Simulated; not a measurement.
# Cs2TmC2, a composed functional: a self-consistent calculation at fixed positions

Program: an electronic-structure code (development build), plane waves with its own PAW datasets. The cell is a known structure type with other elements put in, at an estimated volume. It was generated, and needn't be a real material.

## Input

Lengths are in Å, energies in eV and positions fractional. Keys for the starting density, mixing and convergence are left out.

```yaml
crystal:
  lattice:
    - [2.891728, 5.008619, 0.0]
    - [-2.891728, 5.008619, 0.0]
    - [0.0, 0.0, 5.448189]
  atoms:
    - { symbol: Cs, position: [0.3333, 0.3334, 0.2736] }
    - { symbol: Cs, position: [0.6667, 0.6666, 0.7264] }
    - { symbol: Tm, position: [0.0, 0.0, 0.0] }
    - { symbol: C, position: [0.0, 0.0, 0.3811] }
    - { symbol: C, position: [0.0, 0.0, 0.6189] }
kpoints:
  mp_grid: { grid: [4, 4, 4], shift: [0.0, 0.0, 0.5] }
magnetization:
  spin_polarized: false
scf:
  occupations: { method: methfessel_paxton, width: 0.188 }
  lower_state_search: standard
hamiltonian:
  pseudopotentials: { kind: paw }
  xc: { exchange: r2scan, correlation: pbe }
basis:
  ecutwfc: 500
```

## Result

- Free energy: -24789.9920 eV per cell, -4957.9984 eV per atom (its zero depends on the PAW datasets)
- Energy extrapolated to zero smearing: -24789.9929 eV per cell
- Valence electrons: 49
- k-points at the start of the run: 20
- Spin: not polarised

Electrons near each atom are the smooth valence density's integral over a sphere (radii in Å: Cs 1.40, Tm 1.40, C 1.06). The spheres may overlap, only waves up to 11 Å⁻¹ are summed, and the values aren't ionic charges.

| Atom | Electrons |
|---|---|
| Cs 1 | 6.72 |
| Cs 2 | 6.72 |
| Tm 3 | 21.33 |
| C 4 | 4.27 |
| C 5 | 4.27 |

Long-wave Fourier components of the smooth valence density, as its integral over the cell times exp(-iG·r), in electrons:

| h k l | d, Å | Re | Im |
|---|---|---|---|
| 0 0 1 | 5.448 | 12.9 | 0.00 |
| 0 1 0 | 5.009 | 20.7 | 0.00 |
| 1 0 0 | 5.009 | 20.7 | 0.00 |
| 1 1 0 | 5.009 | 20.7 | 0.00 |
| 0 1 1 | 3.687 | 6.79 | 0.00 |
| 0 1 -1 | 3.687 | 21.0 | 0.00 |
| 1 0 1 | 3.687 | 6.79 | 0.00 |
| 1 0 -1 | 3.687 | 21.0 | 0.00 |
| 1 1 1 | 3.687 | 21.0 | 0.00 |
| 1 1 -1 | 3.687 | 6.79 | 0.00 |
| 1 2 0 | 2.892 | 25.8 | 0.00 |
| 1 -1 0 | 2.892 | 25.8 | 0.00 |
| 2 1 0 | 2.892 | 25.8 | 0.00 |
| 0 0 2 | 2.724 | 10.0 | 0.00 |

This state isn't known to be the ground state.
